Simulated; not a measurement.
# N2Ti2I2F3LuTl2, r2SCAN: a self-consistent calculation at fixed positions

Program: an electronic-structure code (development build), plane waves with its own PAW datasets. The cell is a stack of two films. It was generated, and needn't be a real material.

## Input

Lengths are in Å, energies in eV and positions fractional. Keys for the starting density, mixing and convergence are left out.

```yaml
crystal:
  lattice:
    - [7.821403, 0.379561, -0.203575]
    - [0.17705, 3.641726, -0.018587]
    - [-0.232631, -0.045535, 9.438614]
  atoms:
    - { symbol: "N", position: [0.696513, 0.708087, 0.368914] }
    - { symbol: "N", position: [0.678842, 0.205569, 0.101227] }
    - { symbol: Ti, position: [0.734528, 0.679393, 0.087302] }
    - { symbol: Ti, position: [0.656302, 0.218838, 0.382969] }
    - { symbol: I, position: [0.005693, 0.700331, 0.198211] }
    - { symbol: I, position: [0.38956, 0.206187, 0.266735] }
    - { symbol: F, position: [0.171138, 0.577516, 0.817626] }
    - { symbol: F, position: [0.680148, 0.590907, 0.817923] }
    - { symbol: F, position: [0.929548, 0.575346, 0.614032] }
    - { symbol: Lu, position: [0.422935, 0.089983, 0.604104] }
    - { symbol: Tl, position: [0.926579, 0.079163, 0.749813] }
    - { symbol: Tl, position: [0.423055, 0.079571, 0.894978] }
kpoints:
  mp_grid: { grid: [3, 5, 2], shift: [0.5, 0.5, 0.0] }
magnetization:
  spin_polarized: false
scf:
  occupations: { method: fermi_dirac }
  lower_state_search: "off"
hamiltonian:
  pseudopotentials: { kind: paw }
  xc: r2scan
basis:
  ecutwfc: 500
```

## Result

- Free energy: -60924.0019 eV per cell, -5077.0002 eV per atom (its zero depends on the PAW datasets)
- Energy extrapolated to zero smearing: -60923.9455 eV per cell
- Valence electrons: 140
- k-points at the start of the run: 16
- Spin: not polarised

Electrons near each atom are the smooth valence density's integral over a sphere (radii in Å: N 1.02, Ti 1.40, I 1.40, F 0.96, Lu 1.40, Tl 1.40). The spheres may overlap, only waves up to 11 Å⁻¹ are summed, and the values aren't ionic charges.

| Atom | Electrons |
|---|---|
| N 1 | 4.92 |
| N 2 | 4.92 |
| Ti 3 | 11.56 |
| Ti 4 | 11.77 |
| I 5 | 15.26 |
| I 6 | 15.30 |
| F 7 | 6.65 |
| F 8 | 6.65 |
| F 9 | 6.72 |
| Lu 10 | 22.72 |
| Tl 11 | 11.22 |
| Tl 12 | 11.22 |

Long-wave Fourier components of the smooth valence density, as its integral over the cell times exp(-iG·r), in electrons:

| h k l | d, Å | Re | Im |
|---|---|---|---|
| 0 0 1 | 9.429 | -3.56 | -0.04 |
| 1 0 0 | 7.787 | -20.9 | 10.4 |
| 1 0 -1 | 6.157 | 3.00 | 5.36 |
| 1 0 1 | 5.862 | 21.7 | 5.81 |
| 0 0 2 | 4.715 | -27.4 | -11.3 |
| 1 0 -2 | 4.125 | -15.3 | 16.4 |
| 1 0 2 | 3.946 | -16.2 | -2.76 |
| 2 0 0 | 3.893 | 15.1 | 20.7 |
| 2 0 -1 | 3.664 | 1.71 | -19.8 |
| 0 1 0 | 3.629 | 12.1 | -9.85 |
| 2 0 1 | 3.537 | -24.9 | -5.35 |
| 1 1 0 | 3.418 | -38.7 | 20.8 |
| 0 1 -1 | 3.394 | -14.0 | 7.09 |
| 0 1 1 | 3.380 | -7.52 | 24.6 |

This state isn't known to be the ground state.
